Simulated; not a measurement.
# GdFe5, r2SCAN: a self-consistent calculation at fixed positions

Program: an electronic-structure code (development build), plane waves with its own PAW datasets. The cell is a known structure type with other elements put in, at an estimated volume. It was generated, and needn't be a real material.

## Input

Lengths are in Å, energies in eV and positions fractional. Keys for the starting density, mixing and convergence are left out.

```yaml
crystal:
  lattice:
    - [2.560481, 4.434879, 0.0]
    - [-2.560481, 4.434879, 0.0]
    - [0.0, 0.0, 4.009819]
  atoms:
    - { symbol: Gd, position: [0.0, 0.0, 0.0], spin: 7.0 }
    - { symbol: Fe, position: [0.5, 0.5, 0.5], spin: 4.0 }
    - { symbol: Fe, position: [0.5, 0.0, 0.5], spin: 4.0 }
    - { symbol: Fe, position: [0.0, 0.5, 0.5], spin: 4.0 }
    - { symbol: Fe, position: [0.3333, 0.3334, 0.0], spin: 4.0 }
    - { symbol: Fe, position: [0.6666, 0.6667, 0.0], spin: 4.0 }
kpoints:
  mp_grid: { grid: [4, 4, 5], shift: [0.0, 0.0, 0.5] }
magnetization:
  spin_polarized: true
scf:
  occupations: { method: fermi_dirac }
hamiltonian:
  pseudopotentials: { kind: paw }
  xc: r2scan
basis:
  ecutwfc: 500
```

## Result

- Free energy: -31775.7818 eV per cell, -5295.9636 eV per atom (its zero depends on the PAW datasets)
- Energy extrapolated to zero smearing: -31775.7116 eV per cell
- Valence electrons: 98
- k-points at the start of the run: 21
- Spin: collinear
- Total spin moment of the cell: about 5.2 μB

Electrons near each atom are the smooth valence density's integral over a sphere (radii in Å: Gd 1.40, Fe 1.40). The spheres may overlap, only waves up to 11 Å⁻¹ are summed, and the values aren't ionic charges. The spin moments are the program's own, from other spheres that don't overlap.

| Atom | Electrons | Spin moment, μB |
|---|---|---|
| Gd 1 | 15.76 | -7.40 |
| Fe 2 | 15.77 | 2.82 |
| Fe 3 | 15.77 | 2.82 |
| Fe 4 | 15.77 | 2.82 |
| Fe 5 | 15.79 | 2.75 |
| Fe 6 | 15.79 | 2.75 |

Long-wave Fourier components of the smooth valence density, as its integral over the cell times exp(-iG·r), in electrons:

| h k l | d, Å | Re | Im |
|---|---|---|---|
| 0 1 0 | 4.435 | -13.6 | 0.00 |
| 1 0 0 | 4.435 | -13.6 | 0.00 |
| 1 1 0 | 4.435 | -13.6 | 0.00 |
| 0 0 1 | 4.010 | -0.22 | 0.00 |
| 0 1 1 | 2.974 | 10.3 | 0.00 |
| 0 1 -1 | 2.974 | 10.3 | 0.00 |
| 1 0 1 | 2.974 | 10.3 | 0.00 |
| 1 0 -1 | 2.974 | 10.3 | 0.00 |
| 1 1 1 | 2.974 | 10.3 | 0.00 |
| 1 1 -1 | 2.974 | 10.3 | 0.00 |
| 1 -1 0 | 2.561 | 19.3 | 0.01 |
| 1 2 0 | 2.561 | 19.3 | -0.01 |
| 2 1 0 | 2.561 | 19.3 | 0.01 |
| 0 2 0 | 2.217 | 25.8 | 0.01 |

This state isn't known to be the ground state.
